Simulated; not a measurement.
# SnNiTh, a composed functional: a self-consistent calculation at fixed positions

Program: an electronic-structure code (development build), plane waves with its own PAW datasets. The cell is strained, with displaced atoms. It was generated, and needn't be a real material.

## Input

Lengths are in Å, energies in eV and positions fractional. Keys for the starting density, mixing and convergence are left out.

```yaml
crystal:
  lattice:
    - [0.002023, 3.192363, 3.248733]
    - [3.35378, -0.045717, 3.296473]
    - [3.335835, 3.222157, -0.027771]
  atoms:
    - { symbol: Sn, position: [0.979448, 0.074041, 0.985162] }
    - { symbol: Ni, position: [0.220539, 0.269575, 0.26805] }
    - { symbol: Th, position: [0.506717, 0.498521, 0.462583] }
kpoints:
  mp_grid: { grid: [5, 5, 5], shift: [0.5, 0.0, 0.5] }
magnetization:
  spin_polarized: false
scf:
  occupations: { method: fermi_dirac, width: 0.0712 }
  lower_state_search: "off"
hamiltonian:
  pseudopotentials: { kind: paw }
  xc: { exchange: pbe, correlation: none }
basis:
  ecutwfc: 420
```

## Result

- Free energy: -24835.8855 eV per cell, -8278.6285 eV per atom (its zero depends on the PAW datasets)
- Energy extrapolated to zero smearing: -24835.8837 eV per cell
- Valence electrons: 44
- k-points at the start of the run: 63
- Spin: not polarised

Electrons near each atom are the smooth valence density's integral over a sphere (radii in Å: Sn 1.40, Ni 1.38, Th 1.40). The spheres may overlap, only waves up to 11 Å⁻¹ are summed, and the values aren't ionic charges.

| Atom | Electrons |
|---|---|
| Sn 1 | 12.48 |
| Ni 2 | 17.81 |
| Th 3 | 8.65 |

Long-wave Fourier components of the smooth valence density, as its integral over the cell times exp(-iG·r), in electrons:

| h k l | d, Å | Re | Im |
|---|---|---|---|
| 0 1 0 | 3.837 | 1.16 | -19.5 |
| 0 0 1 | 3.810 | 2.49 | -15.4 |
| 1 1 1 | 3.765 | 4.77 | 11.5 |
| 1 0 0 | 3.763 | 6.84 | -13.3 |
| 0 1 1 | 3.344 | -1.09 | 1.26 |
| 1 1 0 | 3.286 | -1.35 | -3.94 |
| 1 0 1 | 3.229 | -1.30 | 1.74 |
| 1 2 1 | 2.351 | 18.4 | -5.75 |
| 1 0 -1 | 2.337 | 19.4 | 3.17 |
| 0 1 -1 | 2.330 | 19.0 | -3.87 |
| 1 -1 0 | 2.328 | 18.3 | 6.97 |
| 1 1 2 | 2.317 | 19.4 | -2.05 |
| 2 1 1 | 2.277 | 19.2 | 1.14 |
| 0 2 1 | 2.017 | 6.14 | 5.59 |

This state isn't known to be the ground state.
